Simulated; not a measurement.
# Ni2Cr2O6, PBE +U: a self-consistent calculation at fixed positions

Program: an electronic-structure code (development build), plane waves with its own PAW datasets. The cell is a known structure type with other elements put in, at an estimated volume. It was generated, and needn't be a real material.

## Input

Lengths are in Å, energies in eV and positions fractional. Keys for the starting density, mixing and convergence are left out.

```yaml
crystal:
  lattice:
    - [4.97247545, 0.0, 0.0]
    - [-2.48623822, 4.30629237, 0.0]
    - [0.0, -2.87085795, 4.58557646]
  atoms:
    - { symbol: Ni, position: [0.35689, 0.71378, 0.07067] }
    - { symbol: Ni, position: [0.64311, 0.28622, 0.92933] }
    - { symbol: Cr, position: [0.14722, 0.29444, 0.44166] }
    - { symbol: Cr, position: [0.85278, 0.70556, 0.55834] }
    - { symbol: O, position: [0.56415, 0.51491, 0.73488] }
    - { symbol: O, position: [0.21997, 0.78412, 0.73488] }
    - { symbol: O, position: [0.95076, 0.17073, 0.73488] }
    - { symbol: O, position: [0.43585, 0.48509, 0.26512] }
    - { symbol: O, position: [0.78003, 0.21588, 0.26512] }
    - { symbol: O, position: [0.04924, 0.82927, 0.26512] }
kpoints:
  mp_grid: { grid: [5, 5, 4], shift: [0.0, 0.0, 0.5] }
magnetization:
  spin_polarized: true
scf:
  occupations: { method: fermi_dirac, width: 0.0747 }
hamiltonian:
  pseudopotentials: { kind: paw }
  xc: pbe
  hubbard:
    projectors: all-electron-ortho-atomic
    sites:
      - { species: Cr, l: d, u: 2.6, j: 0.76 }
      - { species: Ni, l: d, u: 4.51, j: 0.71 }
    double_counting: amf
basis:
  ecutwfc: 420
```

## Result

- Free energy: -21842.6745 eV per cell, -2184.2674 eV per atom (its zero depends on the PAW datasets)
- Energy extrapolated to zero smearing: -21842.6736 eV per cell
- Valence electrons: 100
- k-points at the start of the run: 50
- Spin: collinear
- Total spin moment of the cell: about 0.0 μB

Electrons near each atom are the smooth valence density's integral over a sphere (radii in Å: Ni 1.38, Cr 1.40, O 0.95). The spheres may overlap, only waves up to 11 Å⁻¹ are summed, and the values aren't ionic charges. The spin moments are the program's own, from other spheres that don't overlap.

| Atom | Electrons | Spin moment, μB |
|---|---|---|
| Ni 1 | 17.51 | -1.59 |
| Ni 2 | 17.51 | -1.59 |
| Cr 3 | 14.67 | 1.26 |
| Cr 4 | 14.67 | 1.26 |
| O 5 | 5.74 | 0.03 |
| O 6 | 5.74 | 0.03 |
| O 7 | 5.74 | 0.03 |
| O 8 | 5.74 | 0.03 |
| O 9 | 5.74 | 0.03 |
| O 10 | 5.74 | 0.03 |

Long-wave Fourier components of the smooth valence density, as the integral over the cell of the density times exp(-iG·r), in electrons:

| h k l | d, Å | Re | Im |
|---|---|---|---|
| 0 0 1 | 4.586 | 3.85 | 0.00 |
| 0 1 -1 | 4.110 | -3.44 | 0.00 |
| 1 -1 0 | 4.110 | -3.44 | 0.00 |
| 1 0 0 | 4.110 | -3.44 | 0.00 |
| 0 1 0 | 3.650 | -15.2 | 0.00 |
| 1 0 -1 | 3.650 | -15.2 | 0.00 |
| 1 -1 1 | 3.650 | -15.2 | 0.00 |
| 1 -1 -1 | 2.687 | -35.1 | 0.00 |
| 0 1 -2 | 2.687 | -35.1 | 0.00 |
| 1 0 1 | 2.687 | -35.1 | 0.00 |
| 1 -2 1 | 2.486 | 29.3 | 0.00 |
| 1 1 -1 | 2.486 | 29.3 | 0.00 |
| 2 -1 0 | 2.486 | 29.3 | 0.00 |
| 0 1 1 | 2.318 | 2.51 | 0.00 |

This state isn't known to be the ground state.
